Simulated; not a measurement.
# Fe4As4, PBE: a self-consistent calculation at fixed positions

Program: an electronic-structure code (development build), plane waves with its own PAW datasets. The cell is a known structure type with other elements put in, then strained and with its atoms displaced. It was generated, and needn't be a real material.

## Input

Lengths are in Å, energies in eV and positions fractional. Keys for the starting density, mixing and convergence are left out.

```yaml
crystal:
  lattice:
    - [5.264924, -0.003167, -0.012381]
    - [-0.001968, 3.217439, 0.000397]
    - [-0.013751, 0.00071, 5.808862]
  atoms:
    - { symbol: Fe, position: [0.989655, 0.275351, 0.149683] }
    - { symbol: Fe, position: [0.507175, 0.74527, 0.756906] }
    - { symbol: Fe, position: [0.523884, 0.251126, 0.287713] }
    - { symbol: Fe, position: [0.999417, 0.787282, 0.85588] }
    - { symbol: As, position: [0.204947, 0.184328, 0.606919] }
    - { symbol: As, position: [0.28197, 0.799315, 0.09848] }
    - { symbol: As, position: [0.715636, 0.205041, 0.913122] }
    - { symbol: As, position: [0.794556, 0.706534, 0.403854] }
kpoints:
  mp_grid: { grid: [4, 6, 3], shift: [0.5, 0.5, 0.5] }
magnetization:
  spin_polarized: false
scf:
  occupations: { method: fermi_dirac, width: 0.0706 }
  lower_state_search: "off"
hamiltonian:
  pseudopotentials: { kind: paw }
  xc: pbe
basis:
  ecutwfc: 420
```

## Result

- Free energy: -37343.0820 eV per cell, -4667.8853 eV per atom (its zero depends on the PAW datasets)
- Energy extrapolated to zero smearing: -37343.0078 eV per cell
- Valence electrons: 124
- k-points at the start of the run: 36
- Spin: not polarised

Electrons near each atom are the smooth valence density's integral over a sphere (radii in Å: Fe 1.40, As 1.40). The spheres may overlap, only waves up to 11 Å⁻¹ are summed, and the values aren't ionic charges.

| Atom | Electrons |
|---|---|
| Fe 1 | 17.08 |
| Fe 2 | 16.70 |
| Fe 3 | 16.53 |
| Fe 4 | 17.17 |
| As 5 | 14.39 |
| As 6 | 15.16 |
| As 7 | 15.66 |
| As 8 | 14.55 |

Long-wave Fourier components of the smooth valence density, as its integral over the cell times exp(-iG·r), in electrons:

| h k l | d, Å | Re | Im |
|---|---|---|---|
| 0 0 1 | 5.809 | 15.6 | 0.01 |
| 1 0 0 | 5.265 | 1.96 | 3.75 |
| 1 0 -1 | 3.910 | 6.28 | 0.56 |
| 1 0 1 | 3.892 | 11.7 | -0.42 |
| 0 1 0 | 3.217 | 8.01 | 0.22 |
| 0 0 2 | 2.904 | -13.9 | 5.46 |
| 0 1 1 | 2.815 | -13.9 | 8.97 |
| 0 1 -1 | 2.814 | 22.7 | -4.70 |
| 1 -1 0 | 2.747 | -2.09 | -6.44 |
| 1 1 0 | 2.744 | 2.95 | -6.48 |
| 2 0 0 | 2.632 | 9.60 | -2.99 |
| 1 0 -2 | 2.548 | 46.3 | 5.72 |
| 1 0 2 | 2.538 | -18.6 | -5.34 |
| 1 -1 -1 | 2.486 | -20.0 | -0.67 |

This state isn't known to be the ground state.
